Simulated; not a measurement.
# F6Mo2, PBE +U: a self-consistent calculation at fixed positions

Program: an electronic-structure code (development build), plane waves with its own PAW datasets. The cell is a slab in vacuum. It was generated, and needn't be a real material.

## Input

Lengths are in Å, energies in eV and positions fractional. Keys for the starting density, mixing and convergence are left out.

```yaml
crystal:
  lattice:
    - [5.172038, 0.0, 0.0]
    - [2.587674, -4.48643, 0.0]
    - [0.0, 0.0, 14.108422]
  atoms:
    - { symbol: F, position: [0.77685, 0.43583, 0.0428] }
    - { symbol: F, position: [0.420394, 0.177749, 0.044727] }
    - { symbol: F, position: [0.147438, 0.798882, 0.040284] }
    - { symbol: F, position: [0.440035, 0.830836, 0.212852] }
    - { symbol: F, position: [0.826956, 0.091704, 0.207378] }
    - { symbol: F, position: [0.086409, 0.445059, 0.207403] }
    - { symbol: Mo, position: [0.109906, 0.136552, 0.125992], spin: -2.0 }
    - { symbol: Mo, position: [0.785665, 0.793068, 0.298239], spin: -2.0 }
kpoints:
  mp_grid: { grid: [4, 4, 1], shift: [0.0, 0.0, 0.0] }
magnetization:
  spin_polarized: true
scf:
  occupations: { method: fermi_dirac }
  lower_state_search: "off"
hamiltonian:
  pseudopotentials: { kind: paw }
  xc: pbe
  hubbard:
    projectors: all-electron-ortho-atomic
    sites: [{ species: Mo, l: d, u_eff: 2.17 }]
basis:
  ecutwfc: 420
```

## Result

- Free energy: -14754.6275 eV per cell, -1844.3284 eV per atom (its zero depends on the PAW datasets)
- Valence electrons: 70
- Spin: collinear
- Total spin moment of the cell: about -6.0 μB

Electrons near each atom are the smooth valence density's integral over a sphere (radii in Å: F 0.96, Mo 1.40). The spheres may overlap, only waves up to 11 Å⁻¹ are summed, and the values aren't ionic charges. The spin moments are the program's own, from other spheres that don't overlap.

| Atom | Electrons | Spin moment, μB |
|---|---|---|
| F 1 | 6.61 | -0.02 |
| F 2 | 6.59 | 0.02 |
| F 3 | 6.59 | 0.03 |
| F 4 | 6.73 | -0.03 |
| F 5 | 6.76 | -0.04 |
| F 6 | 6.77 | -0.03 |
| Mo 7 | 12.71 | -0.87 |
| Mo 8 | 12.37 | -2.32 |

Long-wave Fourier components of the smooth valence density, as the integral over the cell of the density times exp(-iG·r), in electrons:

| h k l | d, Å | Re | Im |
|---|---|---|---|
| 0 0 1 | 14.108 | 31.1 | -47.9 |
| 0 0 2 | 7.054 | -10.2 | -25.3 |
| 0 0 3 | 4.703 | 1.02 | -0.61 |
| 0 1 0 | 4.486 | 10.6 | 0.13 |
| 1 1 0 | 4.482 | -8.08 | -7.45 |
| 1 0 0 | 4.480 | 11.7 | 1.86 |
| 0 1 1 | 4.276 | 6.32 | -19.4 |
| 0 1 -1 | 4.276 | -0.16 | -1.08 |
| 1 1 1 | 4.271 | 0.25 | 0.34 |
| 1 1 -1 | 4.271 | 9.03 | -18.2 |
| 1 0 1 | 4.270 | 9.28 | -18.3 |
| 1 0 -1 | 4.270 | 0.34 | 0.43 |
| 0 1 2 | 3.786 | -18.7 | -13.9 |
| 0 1 -2 | 3.786 | 8.40 | -4.13 |

This state isn't known to be the ground state.
